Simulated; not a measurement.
# Se4Cl4Hg6, a composed functional: a self-consistent calculation at fixed positions

Program: an electronic-structure code (development build), plane waves with its own PAW datasets. The cell matches entry 1538505 of the Crystallography Open Database, at 0.979 times its volume per atom.

## Input

Lengths are in Å, energies in eV and positions fractional. Keys for the starting density, mixing and convergence are left out.

```yaml
crystal:
  lattice:
    - [-4.498746, 4.498746, 4.498746]
    - [4.498746, -4.498746, 4.498746]
    - [4.498746, 4.498746, -4.498746]
  atoms:
    - { symbol: Se, position: [0.548, 0.548, 0.548] }
    - { symbol: Se, position: [0.5, 0.0, 0.952] }
    - { symbol: Se, position: [0.952, 0.5, 0.0] }
    - { symbol: Se, position: [0.0, 0.952, 0.5] }
    - { symbol: Cl, position: [0.028, 0.028, 0.028] }
    - { symbol: Cl, position: [0.5, 0.0, 0.472] }
    - { symbol: Cl, position: [0.472, 0.5, 0.0] }
    - { symbol: Cl, position: [0.0, 0.472, 0.5] }
    - { symbol: Hg, position: [0.25, 0.555, 0.305] }
    - { symbol: Hg, position: [0.75, 0.945, 0.195] }
    - { symbol: Hg, position: [0.305, 0.25, 0.555] }
    - { symbol: Hg, position: [0.195, 0.75, 0.945] }
    - { symbol: Hg, position: [0.555, 0.305, 0.25] }
    - { symbol: Hg, position: [0.945, 0.195, 0.75] }
kpoints:
  mp_grid: { grid: [3, 3, 3], shift: [0.5, 0.5, 0.5] }
magnetization:
  spin_polarized: false
scf:
  occupations: { method: fermi_dirac, width: 0.0944 }
  lower_state_search: "off"
hamiltonian:
  pseudopotentials: { kind: paw }
  xc: { exchange: r2scan, correlation: pbesol }
basis:
  ecutwfc: 500
```

## Result

- Free energy: -109342.6623 eV per cell, -7810.1902 eV per atom (its zero depends on the PAW datasets)
- Energy extrapolated to zero smearing: -109342.6623 eV per cell
- Valence electrons: 212
- k-points at the start of the run: 4
- Spin: not polarised

Electrons near each atom are the smooth valence density's integral over a sphere (radii in Å: Se 1.40, Cl 1.28, Hg 1.40). The spheres may overlap, only waves up to 11 Å⁻¹ are summed, and the values aren't ionic charges.

| Atom | Electrons |
|---|---|
| Se 1 | 15.16 |
| Se 2 | 15.16 |
| Se 3 | 15.16 |
| Se 4 | 15.16 |
| Cl 5 | 6.22 |
| Cl 6 | 6.22 |
| Cl 7 | 6.22 |
| Cl 8 | 6.22 |
| Hg 9 | 18.58 |
| Hg 10 | 18.58 |
| Hg 11 | 18.58 |
| Hg 12 | 18.58 |
| Hg 13 | 18.58 |
| Hg 14 | 18.58 |

Long-wave Fourier components of the smooth valence density, as its integral over the cell times exp(-iG·r), in electrons:

| h k l | d, Å | Re | Im |
|---|---|---|---|
| 0 0 1 | 6.362 | 0.00 | -14.9 |
| 0 1 0 | 6.362 | 0.00 | -14.9 |
| 0 1 -1 | 6.362 | 0.00 | 14.9 |
| 1 0 0 | 6.362 | 0.00 | -14.9 |
| 1 0 -1 | 6.362 | 0.00 | -14.9 |
| 1 -1 0 | 6.362 | 0.00 | 14.9 |
| 1 1 -1 | 4.499 | -54.4 | 0.00 |
| 1 -1 1 | 4.499 | -54.4 | 0.00 |
| 1 -1 -1 | 4.499 | -54.4 | 0.00 |
| 0 1 1 | 3.673 | 15.8 | 28.4 |
| 0 1 -2 | 3.673 | 15.8 | 28.4 |
| 0 2 -1 | 3.673 | -15.8 | 28.4 |
| 1 0 1 | 3.673 | 15.8 | 28.4 |
| 1 0 -2 | 3.673 | -15.8 | -28.4 |

This state isn't known to be the ground state.
